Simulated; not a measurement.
# BaIrO3, PBEsol: a self-consistent calculation at fixed positions

Program: an electronic-structure code (development build), plane waves with its own PAW datasets. The cell is strained, with displaced atoms. It was generated, and needn't be a real material.

## Input

Lengths are in Å, energies in eV and positions fractional. Keys for the starting density, mixing and convergence are left out.

```yaml
crystal:
  lattice:
    - [4.040242, 0.002097, 0.009344]
    - [0.002097, 4.045563, 0.004678]
    - [0.009344, 0.004678, 4.043465]
  atoms:
    - { symbol: Ba, position: [0.502313, 0.48183, 0.531097] }
    - { symbol: Ir, position: [0.968481, 0.998101, 0.015859] }
    - { symbol: O, position: [0.983547, 0.525878, 0.976138] }
    - { symbol: O, position: [0.510188, 0.952447, 0.97449] }
    - { symbol: O, position: [0.003279, 0.007901, 0.503116] }
kpoints:
  mp_grid: { grid: [5, 5, 5], shift: [0.0, 0.0, 0.0] }
magnetization:
  spin_polarized: false
scf:
  occupations: { method: fermi_dirac }
  lower_state_search: "off"
hamiltonian:
  pseudopotentials: { kind: paw }
  xc: pbesol
basis:
  ecutwfc: 420
```

## Result

- Free energy: -19344.0803 eV per cell, -3868.8161 eV per atom (its zero depends on the PAW datasets)
- Energy extrapolated to zero smearing: -19344.0130 eV per cell
- Valence electrons: 45
- k-points at the start of the run: 63
- Spin: not polarised

Electrons near each atom are the smooth valence density's integral over a sphere (radii in Å: Ba 1.40, Ir 1.40, O 0.95). The spheres may overlap, only waves up to 11 Å⁻¹ are summed, and the values aren't ionic charges.

| Atom | Electrons |
|---|---|
| Ba 1 | 7.43 |
| Ir 2 | 16.47 |
| O 3 | 5.70 |
| O 4 | 5.72 |
| O 5 | 5.68 |

Long-wave Fourier components of the smooth valence density, as its integral over the cell times exp(-iG·r), in electrons:

| h k l | d, Å | Re | Im |
|---|---|---|---|
| 0 1 0 | 4.046 | 11.9 | 1.62 |
| 0 0 1 | 4.043 | 11.9 | 1.52 |
| 1 0 0 | 4.040 | 11.8 | 3.23 |
| 1 0 1 | 2.865 | 7.91 | 1.11 |
| 0 1 1 | 2.863 | 7.64 | 1.19 |
| 1 1 0 | 2.860 | 8.00 | 1.18 |
| 1 -1 0 | 2.857 | 8.32 | 1.87 |
| 0 1 -1 | 2.857 | 8.05 | 4.06 |
| 1 0 -1 | 2.851 | 7.68 | 4.07 |
| 1 1 1 | 2.341 | -5.08 | -0.42 |
| 1 -1 1 | 2.335 | -4.91 | 0.45 |
| 1 -1 -1 | 2.332 | -5.14 | 3.22 |
| 1 1 -1 | 2.330 | -5.54 | 2.42 |
| 0 2 0 | 2.023 | 15.1 | 0.76 |

This state isn't known to be the ground state.
